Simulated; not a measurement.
# Cl2Ba3O5Co2, a composed functional +U: a self-consistent calculation at fixed positions

Program: an electronic-structure code (development build), plane waves with its own PAW datasets. The cell is a slab in vacuum. It was generated, and needn't be a real material.

## Input

Lengths are in Å, energies in eV and positions fractional. Keys for the starting density, mixing and convergence are left out.

```yaml
crystal:
  lattice:
    - [5.440251, 0.0, 0.0]
    - [-0.155309, 12.137685, 0.0]
    - [0.0, 0.0, 19.29106033]
  atoms:
    - { symbol: Cl, position: [0.739163, 0.630827, 0.5593814] }
    - { symbol: Cl, position: [0.73963, 0.418714, 0.4406186] }
    - { symbol: Ba, position: [0.253979, 0.324469, 0.45738777] }
    - { symbol: Ba, position: [0.256489, 0.727856, 0.54351176] }
    - { symbol: Ba, position: [0.244053, 0.023902, 0.50207245] }
    - { symbol: O, position: [0.741536, 0.025214, 0.50027469] }
    - { symbol: O, position: [0.497383, 0.218576, 0.54514573] }
    - { symbol: O, position: [0.997884, 0.218164, 0.54227241] }
    - { symbol: O, position: [0.998298, 0.826325, 0.45542816] }
    - { symbol: O, position: [0.49202, 0.827925, 0.4563322] }
    - { symbol: Co, position: [0.75486, 0.870645, 0.52462307], spin: 3.0 }
    - { symbol: Co, position: [0.752085, 0.17165, 0.47852946], spin: 3.0 }
kpoints:
  mp_grid: { grid: [4, 2, 1], shift: [0.5, 0.5, 0.0] }
magnetization:
  spin_polarized: true
scf:
  occupations: { method: gaussian, width: 0.0794 }
hamiltonian:
  pseudopotentials: { kind: paw }
  xc: { exchange: slater, correlation: pbe }
  hubbard:
    projectors: all-electron-ortho-atomic
    sites: [{ species: Co, l: d, u: 7.26, j: 0.95 }]
efield:
  axis: 3
  dipole_correction: true
  amplitude: 0.071
basis:
  ecutwfc: 420
```

## Result

- Free energy: -31993.4743 eV per cell, -2666.1229 eV per atom (its zero depends on the PAW datasets)
- Energy extrapolated to zero smearing: -31993.4640 eV per cell
- Valence electrons: 108
- k-points at the start of the run: 4
- Spin: collinear
- Total spin moment of the cell: about 4.0 μB

Electrons near each atom are the smooth valence density's integral over a sphere (radii in Å: Cl 1.28, Ba 1.40, O 0.95, Co 1.39). The spheres may overlap, only waves up to 11 Å⁻¹ are summed, and the values aren't ionic charges. The spin moments are the program's own, from other spheres that don't overlap.

| Atom | Electrons | Spin moment, μB |
|---|---|---|
| Cl 1 | 6.14 | 0.00 |
| Cl 2 | 6.15 | 0.00 |
| Ba 3 | 7.43 | 0.00 |
| Ba 4 | 7.46 | 0.00 |
| Ba 5 | 7.36 | 0.01 |
| O 6 | 5.59 | -0.06 |
| O 7 | 5.40 | -0.36 |
| O 8 | 5.44 | -0.29 |
| O 9 | 5.40 | -0.34 |
| O 10 | 5.41 | -0.33 |
| Co 11 | 16.51 | 2.35 |
| Co 12 | 16.85 | 2.22 |

Long-wave Fourier components of the smooth valence density, as its integral over the cell times exp(-iG·r), in electrons:

| h k l | d, Å | Re | Im |
|---|---|---|---|
| 0 0 1 | 19.291 | -103 | 0.45 |
| 0 1 0 | 12.138 | 26.0 | -3.45 |
| 0 1 1 | 10.273 | -30.9 | 4.61 |
| 0 1 -1 | 10.273 | -21.6 | 2.52 |
| 0 0 2 | 9.646 | 91.0 | -0.85 |
| 0 1 2 | 7.551 | 35.1 | -5.76 |
| 0 1 -2 | 7.551 | 18.5 | -1.96 |
| 0 0 3 | 6.430 | -73.1 | 1.15 |
| 0 2 0 | 6.069 | -23.0 | 6.71 |
| 0 2 1 | 5.789 | 27.9 | -8.40 |
| 0 2 -1 | 5.789 | 15.7 | -4.20 |
| 0 1 3 | 5.682 | -37.5 | 6.64 |
| 0 1 -3 | 5.682 | -16.7 | 1.78 |
| 1 0 0 | 5.440 | -0.62 | 27.3 |

This state isn't known to be the ground state.
